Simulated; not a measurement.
# EuCl, r2SCAN: a self-consistent calculation at fixed positions

Program: an electronic-structure code (development build), plane waves with its own PAW datasets. The cell is a known structure type with other elements put in, at an estimated volume. It was generated, and needn't be a real material.

## Input

Lengths are in Å, energies in eV and positions fractional. Keys for the starting density, mixing and convergence are left out.

```yaml
crystal:
  lattice:
    - [0.0, 3.119955, 3.119955]
    - [3.119955, 0.0, 3.119955]
    - [3.119955, 3.119955, 0.0]
  atoms:
    - { symbol: Eu, position: [0.0, 0.0, 0.0] }
    - { symbol: Cl, position: [0.5, 0.5, 0.5] }
kpoints:
  mp_grid: { grid: [5, 5, 5], shift: [0.0, 0.0, 0.0] }
magnetization:
  spin_polarized: false
scf:
  occupations: { method: fermi_dirac }
  lower_state_search: standard
hamiltonian:
  pseudopotentials: { kind: paw }
  xc: r2scan
basis:
  ecutwfc: 500
```

## Result

- Free energy: -9859.3740 eV per cell, -4929.6870 eV per atom (its zero depends on the PAW datasets)
- Energy extrapolated to zero smearing: -9859.2937 eV per cell
- Valence electrons: 24
- k-points at the start of the run: 63 (the crystal's symmetry wasn't imposed)
- Spin: not polarised

Electrons near each atom are the smooth valence density's integral over a sphere (radii in Å: Eu 1.40, Cl 1.28). The spheres may overlap, only waves up to 11 Å⁻¹ are summed, and the values aren't ionic charges.

| Atom | Electrons |
|---|---|
| Eu 1 | 14.75 |
| Cl 2 | 6.22 |

Long-wave Fourier components of the smooth valence density, as its integral over the cell times exp(-iG·r), in electrons:

| h k l | d, Å | Re | Im |
|---|---|---|---|
| 0 1 0 | 3.603 | 6.82 | 0.00 |
| 1 0 0 | 3.603 | 6.82 | 0.00 |
| 1 1 1 | 3.603 | 6.82 | 0.00 |
| 0 0 1 | 3.603 | 6.82 | 0.00 |
| 0 1 1 | 3.120 | 13.7 | 0.00 |
| 1 0 1 | 3.120 | 13.7 | 0.00 |
| 1 1 0 | 3.120 | 13.7 | 0.00 |
| 1 1 2 | 2.206 | 8.88 | 0.00 |
| 1 2 1 | 2.206 | 8.88 | 0.00 |
| 1 -1 0 | 2.206 | 8.88 | 0.00 |
| 2 1 1 | 2.206 | 8.88 | 0.00 |
| 0 1 -1 | 2.206 | 8.88 | 0.00 |
| 1 0 -1 | 2.206 | 8.88 | 0.00 |
| 0 2 1 | 1.881 | 4.38 | 0.00 |

This state isn't known to be the ground state.
